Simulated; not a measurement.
# Co4N8C4, a composed functional: a self-consistent calculation at fixed positions

Program: an electronic-structure code (development build), plane waves with its own PAW datasets. The cell is a slab in vacuum. It was generated, and needn't be a real material.

## Input

Lengths are in Å, energies in eV and positions fractional. Keys for the starting density, mixing and convergence are left out.

```yaml
crystal:
  lattice:
    - [9.738838, 0.0, 0.0]
    - [-0.008999, -3.328047, 0.0]
    - [0.0, 0.0, 21.80680533]
  atoms:
    - { symbol: Co, position: [0.498747, 0.415885, 0.47906106] }
    - { symbol: Co, position: [0.500712, 0.922465, 0.61001689] }
    - { symbol: Co, position: [0.998999, 0.41552, 0.47781924] }
    - { symbol: Co, position: [0.001537, 0.920543, 0.61021342] }
    - { symbol: "N", position: [0.381021, 0.924399, 0.4346981] }
    - { symbol: "N", position: [0.382543, 0.411, 0.5664343] }
    - { symbol: "N", position: [0.88032, 0.414152, 0.39050719] }
    - { symbol: "N", position: [0.878695, 0.913793, 0.52256375] }
    - { symbol: "N", position: [0.121756, 0.921403, 0.43560949] }
    - { symbol: "N", position: [0.123314, 0.418617, 0.56614634] }
    - { symbol: "N", position: [0.617013, 0.424029, 0.38978658] }
    - { symbol: "N", position: [0.620496, 0.917102, 0.52249032] }
    - { symbol: C, position: [0.249148, 0.923538, 0.4358485] }
    - { symbol: C, position: [0.250184, 0.419905, 0.56534869] }
    - { symbol: C, position: [0.751486, 0.412632, 0.39085275] }
    - { symbol: C, position: [0.752137, 0.91465, 0.52208718] }
kpoints:
  mp_grid: { grid: [2, 5, 1], shift: [0.0, 0.0, 0.0] }
magnetization:
  spin_polarized: false
scf:
  occupations: { method: fermi_dirac }
  lower_state_search: "off"
hamiltonian:
  pseudopotentials: { kind: paw }
  xc: { exchange: { slater: 0.75, pbe: 0.25 }, correlation: lda }
efield:
  axis: 3
  dipole_correction: true
  amplitude: -0.208
basis:
  ecutwfc: 420
```

## Result

- Free energy: -24335.6199 eV per cell, -1520.9762 eV per atom (its zero depends on the PAW datasets)
- Energy extrapolated to zero smearing: -24335.2423 eV per cell
- Valence electrons: 124
- k-points at the start of the run: 6
- Spin: not polarised

Electrons near each atom are the smooth valence density's integral over a sphere (radii in Å: Co 1.39, N 1.02, C 1.06). The spheres may overlap, only waves up to 11 Å⁻¹ are summed, and the values aren't ionic charges.

| Atom | Electrons |
|---|---|
| Co 1 | 16.21 |
| Co 2 | 16.05 |
| Co 3 | 16.18 |
| Co 4 | 16.02 |
| N 5 | 5.05 |
| N 6 | 5.11 |
| N 7 | 5.02 |
| N 8 | 5.22 |
| N 9 | 5.14 |
| N 10 | 5.21 |
| N 11 | 4.88 |
| N 12 | 5.12 |
| C 13 | 4.97 |
| C 14 | 4.97 |
| C 15 | 4.85 |
| C 16 | 5.01 |

Long-wave Fourier components of the smooth valence density, as the integral over the cell of the density times exp(-iG·r), in electrons:

| h k l | d, Å | Re | Im |
|---|---|---|---|
| 0 0 1 | 21.807 | -109 | 10.1 |
| 0 0 2 | 10.903 | 71.8 | -14.2 |
| 1 0 0 | 9.739 | -0.16 | -0.21 |
| 1 0 1 | 8.892 | 5.28 | 0.80 |
| 1 0 -1 | 8.892 | -4.98 | 1.00 |
| 0 0 3 | 7.269 | -28.0 | 9.47 |
| 1 0 2 | 7.263 | -7.23 | -1.90 |
| 1 0 -2 | 7.263 | 6.98 | -2.38 |
| 1 0 3 | 5.825 | 4.66 | 1.66 |
| 1 0 -3 | 5.825 | -4.45 | 2.49 |
| 0 0 4 | 5.452 | -5.10 | 2.44 |
| 2 0 0 | 4.869 | 49.6 | 0.11 |
| 1 0 4 | 4.757 | 1.28 | 1.31 |
| 1 0 -4 | 4.757 | -1.50 | 0.15 |

This state isn't known to be the ground state. Spin polarisation was switched off, and a magnetic state may lie much lower.
